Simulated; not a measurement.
# Hf2O4, PBE: a self-consistent calculation at fixed positions

Program: an electronic-structure code (development build), plane waves with its own PAW datasets. The cell is strained, with displaced atoms. It was generated, and needn't be a real material.

## Input

Lengths are in Å, energies in eV and positions fractional. Keys for the starting density, mixing and convergence are left out.

```yaml
crystal:
  lattice:
    - [-2.680032, 5.156069, 2.6581]
    - [2.68765, -0.001811, 2.669341]
    - [2.673902, 2.569, 0.011937]
  atoms:
    - { symbol: Hf, position: [0.99961, 0.006845, 0.996769] }
    - { symbol: Hf, position: [0.502285, 0.525423, 0.990881] }
    - { symbol: O, position: [0.125934, 0.388427, 0.246324] }
    - { symbol: O, position: [0.630149, 0.888961, 0.233032] }
    - { symbol: O, position: [0.380706, 0.118164, 0.747514] }
    - { symbol: O, position: [0.877027, 0.61204, 0.771652] }
kpoints:
  mp_grid: { grid: [3, 6, 6], shift: [0.5, 0.5, 0.5] }
magnetization:
  spin_polarized: false
scf:
  occupations: { method: fermi_dirac }
  lower_state_search: "off"
hamiltonian:
  pseudopotentials: { kind: paw }
  xc: pbe
total_charge: -1
basis:
  ecutwfc: 420
```

## Result

- Free energy: -33704.7151 eV per cell, -5617.4525 eV per atom (its zero depends on the PAW datasets)
- Energy extrapolated to zero smearing: -33704.6349 eV per cell
- Valence electrons: 77
- k-points at the start of the run: 54
- Spin: not polarised

Electrons near each atom are the smooth valence density's integral over a sphere (radii in Å: Hf 1.40, O 0.95). The spheres may overlap, only waves up to 11 Å⁻¹ are summed, and the values aren't ionic charges.

| Atom | Electrons |
|---|---|
| Hf 1 | 24.06 |
| Hf 2 | 24.06 |
| O 3 | 5.76 |
| O 4 | 5.77 |
| O 5 | 5.77 |
| O 6 | 5.77 |

Long-wave Fourier components of the smooth valence density, as its integral over the cell times exp(-iG·r), in electrons:

| h k l | d, Å | Re | Im |
|---|---|---|---|
| 1 0 0 | 6.089 | 0.02 | 0.58 |
| 0 1 1 | 3.220 | -0.02 | 2.09 |
| 0 1 0 | 3.205 | 0.10 | 1.95 |
| 1 0 1 | 3.117 | 0.27 | 0.21 |
| 1 -1 0 | 3.052 | 33.5 | 3.35 |
| 1 1 1 | 3.050 | 35.1 | -2.39 |
| 2 0 0 | 3.044 | 35.1 | -0.42 |
| 0 0 1 | 3.032 | 36.1 | 1.34 |
| 1 -1 -1 | 2.679 | 15.3 | 2.03 |
| 1 1 0 | 2.660 | 15.0 | -2.87 |
| 2 0 1 | 2.574 | 14.9 | 1.51 |
| 1 0 -1 | 2.435 | 0.23 | 1.63 |
| 2 -1 0 | 2.416 | -0.01 | -1.07 |
| 2 1 1 | 2.407 | 0.00 | 1.41 |

This state isn't known to be the ground state.
